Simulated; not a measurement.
# Pt2Zn2, PBEsol: a self-consistent calculation at fixed positions

Program: an electronic-structure code (development build), plane waves with its own PAW datasets. The cell is strained, with displaced atoms. It was generated, and needn't be a real material.

## Input

Lengths are in Å, energies in eV and positions fractional. Keys for the starting density, mixing and convergence are left out.

```yaml
crystal:
  lattice:
    - [2.888144, -0.088397, -3.691156]
    - [0.014396, 2.929253, 0.083874]
    - [2.897818, 0.117188, 3.69905]
  atoms:
    - { symbol: Pt, position: [0.003989, 0.995871, 0.009391] }
    - { symbol: Pt, position: [0.491791, 0.01013, 0.490571] }
    - { symbol: Zn, position: [0.002613, 0.498347, 0.497272] }
    - { symbol: Zn, position: [0.505765, 0.481905, 0.002506] }
kpoints:
  mp_grid: { grid: [4, 6, 4], shift: [0.5, 0.0, 0.0] }
magnetization:
  spin_polarized: false
scf:
  occupations: { method: fermi_dirac }
  lower_state_search: "off"
hamiltonian:
  pseudopotentials: { kind: paw }
  xc: pbesol
basis:
  ecutwfc: 420
```

## Result

- Free energy: -31331.2798 eV per cell, -7832.8200 eV per atom (its zero depends on the PAW datasets)
- Energy extrapolated to zero smearing: -31331.2602 eV per cell
- Valence electrons: 60
- k-points at the start of the run: 48
- Spin: not polarised

Electrons near each atom are the smooth valence density's integral over a sphere (radii in Å: Pt 1.40, Zn 1.40). The spheres may overlap, only waves up to 11 Å⁻¹ are summed, and the values aren't ionic charges.

| Atom | Electrons |
|---|---|
| Pt 1 | 16.93 |
| Pt 2 | 16.93 |
| Zn 3 | 11.30 |
| Zn 4 | 11.30 |

Long-wave Fourier components of the smooth valence density, as its integral over the cell times exp(-iG·r), in electrons:

| h k l | d, Å | Re | Im |
|---|---|---|---|
| 0 0 1 | 4.559 | 0.00 | -2.03 |
| 1 0 0 | 4.549 | 0.02 | -0.89 |
| 1 0 -1 | 3.691 | 6.93 | 0.84 |
| 0 1 0 | 2.926 | 4.61 | -1.44 |
| 1 0 1 | 2.893 | 4.34 | 0.71 |
| 0 1 1 | 2.511 | 0.03 | -0.79 |
| 1 -1 0 | 2.491 | -0.03 | -2.41 |
| 1 1 0 | 2.431 | -0.02 | 0.73 |
| 0 1 -1 | 2.416 | 0.10 | 0.77 |
| 1 -1 -1 | 2.358 | 30.8 | -0.76 |
| 0 0 2 | 2.279 | 29.6 | 0.02 |
| 2 0 0 | 2.274 | 29.5 | -0.33 |
| 1 0 -2 | 2.266 | -0.03 | 0.91 |
| 2 0 -1 | 2.262 | 0.00 | -0.30 |

This state isn't known to be the ground state.
